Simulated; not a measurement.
# Eu4Rh4As6, a composed functional: a self-consistent calculation at fixed positions

Program: an electronic-structure code (development build), plane waves with its own PAW datasets. The cell is a known structure type with other elements put in, then strained and with its atoms displaced. It was generated, and needn't be a real material.

## Input

Lengths are in Å, energies in eV and positions fractional. Keys for the starting density, mixing and convergence are left out.

```yaml
crystal:
  lattice:
    - [-0.002542, 4.214839, -0.000422]
    - [7.920509, -2.112209, -0.000403]
    - [-0.939764, 2.108935, -9.422587]
  atoms:
    - { symbol: Eu, position: [0.279902, 0.864699, 0.337938] }
    - { symbol: Eu, position: [0.738042, 0.129443, 0.667365] }
    - { symbol: Eu, position: [0.395712, 0.731789, 0.94724] }
    - { symbol: Eu, position: [0.633743, 0.275935, 0.047095] }
    - { symbol: Rh, position: [0.049893, 0.775188, 0.688794] }
    - { symbol: Rh, position: [0.982629, 0.241308, 0.308113] }
    - { symbol: Rh, position: [0.380463, 0.466666, 0.655473] }
    - { symbol: Rh, position: [0.613622, 0.52171, 0.337206] }
    - { symbol: As, position: [0.066741, 0.029077, 0.879448] }
    - { symbol: As, position: [0.928784, 0.957019, 0.116588] }
    - { symbol: As, position: [0.201234, 0.525626, 0.196379] }
    - { symbol: As, position: [0.846832, 0.501523, 0.795016] }
    - { symbol: As, position: [0.411023, 0.238982, 0.462295] }
    - { symbol: As, position: [0.608958, 0.765175, 0.545426] }
kpoints:
  mp_grid: { grid: [5, 3, 2], shift: [0.5, 0.5, 0.0] }
magnetization:
  spin_polarized: false
scf:
  occupations: { method: fermi_dirac }
  lower_state_search: "off"
hamiltonian:
  pseudopotentials: { kind: paw }
  xc:
    exchange: { pbe: { weight: 1.0, kappa: 0.786, mu: 0.2229 } }
    correlation: pbesol
basis:
  ecutwfc: 420
```

## Result

- Free energy: -89950.5908 eV per cell, -6425.0422 eV per atom (its zero depends on the PAW datasets)
- Energy extrapolated to zero smearing: -89948.8666 eV per cell
- Valence electrons: 226
- k-points at the start of the run: 16
- Spin: not polarised

Electrons near each atom are the smooth valence density's integral over a sphere (radii in Å: Eu 1.40, Rh 1.40, As 1.40). The spheres may overlap, only waves up to 11 Å⁻¹ are summed, and the values aren't ionic charges.

| Atom | Electrons |
|---|---|
| Eu 1 | 14.75 |
| Eu 2 | 14.75 |
| Eu 3 | 14.75 |
| Eu 4 | 14.71 |
| Rh 5 | 16.29 |
| Rh 6 | 16.15 |
| Rh 7 | 16.25 |
| Rh 8 | 16.21 |
| As 9 | 14.22 |
| As 10 | 14.15 |
| As 11 | 14.28 |
| As 12 | 14.30 |
| As 13 | 14.24 |
| As 14 | 14.22 |

Long-wave Fourier components of the smooth valence density, as its integral over the cell times exp(-iG·r), in electrons:

| h k l | d, Å | Re | Im |
|---|---|---|---|
| 0 0 1 | 9.422 | -13.3 | 1.44 |
| 0 1 0 | 7.880 | -9.66 | 2.74 |
| 0 1 -1 | 6.363 | 25.2 | -1.03 |
| 0 1 1 | 5.770 | -4.71 | 4.52 |
| 0 0 2 | 4.711 | -20.2 | -1.89 |
| 0 1 -2 | 4.232 | 19.1 | -1.94 |
| 1 -1 1 | 4.002 | 0.00 | 0.29 |
| 1 0 0 | 4.000 | -1.92 | -1.25 |
| 1 -1 0 | 3.960 | 9.33 | 1.66 |
| 1 0 1 | 3.958 | 11.0 | 5.04 |
| 0 2 0 | 3.940 | -5.01 | 3.91 |
| 0 1 2 | 3.878 | 23.0 | -0.74 |
| 0 2 -1 | 3.771 | 8.10 | -2.79 |
| 0 2 1 | 3.513 | 30.9 | -0.62 |

This state isn't known to be the ground state.
